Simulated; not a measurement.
# Sb4O10, PBE: a self-consistent calculation at fixed positions

Program: an electronic-structure code (development build), plane waves with its own PAW datasets. The cell is disordered. It was generated, and needn't be a real material.

## Input

Lengths are in Å, energies in eV and positions fractional. Keys for the starting density, mixing and convergence are left out.

```yaml
crystal:
  lattice:
    - [6.063366, -0.466596, -0.677031]
    - [0.588787, 5.11742, 0.098869]
    - [1.278448, -0.774942, 5.241536]
  atoms:
    - { symbol: Sb, position: [0.036281, 0.000471, 0.458096] }
    - { symbol: Sb, position: [0.566252, 0.013008, 0.109684] }
    - { symbol: Sb, position: [0.849986, 0.53133, 0.227398] }
    - { symbol: Sb, position: [0.59129, 0.260934, 0.621109] }
    - { symbol: O, position: [0.94875, 0.463152, 0.637092] }
    - { symbol: O, position: [0.471806, 0.642601, 0.427831] }
    - { symbol: O, position: [0.249307, 0.390041, 0.415764] }
    - { symbol: O, position: [0.200537, 0.347718, 0.776243] }
    - { symbol: O, position: [0.703261, 0.713989, 0.679635] }
    - { symbol: O, position: [0.135424, 0.132831, 0.041529] }
    - { symbol: O, position: [0.30884, 0.608495, 0.14899] }
    - { symbol: O, position: [0.943856, 0.837935, 0.873387] }
    - { symbol: O, position: [0.341684, 0.904299, 0.686329] }
    - { symbol: O, position: [0.889031, 0.206778, 0.870385] }
kpoints:
  mp_grid: { grid: [3, 4, 4], shift: [0.5, 0.5, 0.5] }
magnetization:
  spin_polarized: false
scf:
  occupations: { method: cold, width: 0.0402 }
  lower_state_search: "off"
hamiltonian:
  pseudopotentials: { kind: paw }
  xc: pbe
total_charge: 1
basis:
  ecutwfc: 420
```

## Result

- Free energy: -31585.2584 eV per cell, -2256.0899 eV per atom (its zero depends on the PAW datasets)
- Energy extrapolated to zero smearing: -31585.2577 eV per cell
- Valence electrons: 119
- k-points at the start of the run: 24
- Spin: not polarised

Electrons near each atom are the smooth valence density's integral over a sphere (radii in Å: Sb 1.40, O 0.95). The spheres may overlap, only waves up to 11 Å⁻¹ are summed, and the values aren't ionic charges.

| Atom | Electrons |
|---|---|
| Sb 1 | 12.75 |
| Sb 2 | 12.70 |
| Sb 3 | 12.78 |
| Sb 4 | 12.87 |
| O 5 | 5.37 |
| O 6 | 5.33 |
| O 7 | 5.34 |
| O 8 | 5.29 |
| O 9 | 5.36 |
| O 10 | 5.32 |
| O 11 | 5.27 |
| O 12 | 5.31 |
| O 13 | 5.30 |
| O 14 | 5.43 |

Long-wave Fourier components of the smooth valence density, as its integral over the cell times exp(-iG·r), in electrons:

| h k l | d, Å | Re | Im |
|---|---|---|---|
| 1 0 0 | 6.054 | 5.51 | 6.04 |
| 0 0 1 | 5.371 | -10.0 | 1.75 |
| 0 1 0 | 5.122 | 2.48 | -8.26 |
| 1 0 1 | 4.332 | -0.40 | 3.58 |
| 1 1 0 | 4.009 | -4.12 | -4.37 |
| 0 1 -1 | 3.911 | -0.40 | -3.44 |
| 1 -1 0 | 3.819 | -0.02 | -1.40 |
| 1 0 -1 | 3.763 | 2.61 | 1.04 |
| 0 1 1 | 3.532 | 15.9 | 6.04 |
| 1 -1 1 | 3.387 | -6.92 | 9.70 |
| 1 1 1 | 3.234 | -14.6 | 4.86 |
| 1 1 -1 | 3.192 | -9.23 | -1.43 |
| 2 0 0 | 3.027 | 9.10 | -1.27 |
| 1 -1 -1 | 2.895 | -11.0 | 4.75 |

This state isn't known to be the ground state.
